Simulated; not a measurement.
# Cs2N2O6, r2SCAN: a self-consistent calculation at fixed positions

Program: an electronic-structure code (development build), plane waves with its own PAW datasets. The cell matches entry 2106533 of the Crystallography Open Database, at 0.977 times its volume per atom.

## Input

Lengths are in Å, energies in eV and positions fractional. Keys for the starting density, mixing and convergence are left out.

```yaml
crystal:
  lattice:
    - [5.791652, 0.0, 0.0]
    - [0.0, 5.103044, 0.0]
    - [0.0, 0.0, 4.939326]
  atoms:
    - { symbol: Cs, position: [0.0, 0.5, 0.59] }
    - { symbol: Cs, position: [0.5, 0.0, 0.41] }
    - { symbol: "N", position: [0.0, 0.0, 0.0] }
    - { symbol: "N", position: [0.5, 0.5, 0.0] }
    - { symbol: O, position: [0.18, 0.0, 0.88] }
    - { symbol: O, position: [0.82, 0.0, 0.88] }
    - { symbol: O, position: [0.68, 0.5, 0.12] }
    - { symbol: O, position: [0.32, 0.5, 0.12] }
    - { symbol: O, position: [0.0, 0.0, 0.24] }
    - { symbol: O, position: [0.5, 0.5, 0.76] }
kpoints:
  mp_grid: { grid: [3, 4, 4], shift: [0.0, 0.0, 0.0] }
magnetization:
  spin_polarized: false
scf:
  occupations: { method: fermi_dirac, width: 0.0363 }
  lower_state_search: "off"
hamiltonian:
  pseudopotentials: { kind: paw }
  xc: r2scan
basis:
  ecutwfc: 500
```

## Result

- Free energy: -15546.8206 eV per cell, -1554.6821 eV per atom (its zero depends on the PAW datasets)
- Energy extrapolated to zero smearing: -15546.8206 eV per cell
- Valence electrons: 64
- k-points at the start of the run: 18
- Spin: not polarised

Electrons near each atom are the smooth valence density's integral over a sphere (radii in Å: Cs 1.40, N 1.02, O 0.95). The spheres may overlap, only waves up to 11 Å⁻¹ are summed, and the values aren't ionic charges.

| Atom | Electrons |
|---|---|
| Cs 1 | 6.73 |
| Cs 2 | 6.73 |
| N 3 | 7.46 |
| N 4 | 7.46 |
| O 5 | 6.16 |
| O 6 | 6.16 |
| O 7 | 6.16 |
| O 8 | 6.16 |
| O 9 | 6.20 |
| O 10 | 6.20 |

Long-wave Fourier components of the smooth valence density, as its integral over the cell times exp(-iG·r), in electrons:

| h k l | d, Å | Re | Im |
|---|---|---|---|
| 0 0 1 | 4.939 | 14.5 | 0.00 |
| 1 1 0 | 3.829 | 16.7 | 0.00 |
| 1 -1 0 | 3.829 | 16.7 | 0.00 |
| 1 0 1 | 3.758 | 0.00 | 0.53 |
| 1 0 -1 | 3.758 | 0.00 | -0.53 |
| 0 1 1 | 3.549 | 0.00 | -0.70 |
| 0 1 -1 | 3.549 | 0.00 | 0.70 |
| 1 1 1 | 3.026 | 16.9 | 0.00 |
| 1 1 -1 | 3.026 | 16.9 | 0.00 |
| 1 -1 1 | 3.026 | 16.9 | 0.00 |
| 1 -1 -1 | 3.026 | 16.9 | 0.00 |
| 2 0 0 | 2.896 | 8.39 | 0.00 |
| 0 2 0 | 2.551 | 32.9 | 0.00 |
| 2 0 1 | 2.498 | -5.23 | 0.00 |

This state isn't known to be the ground state.
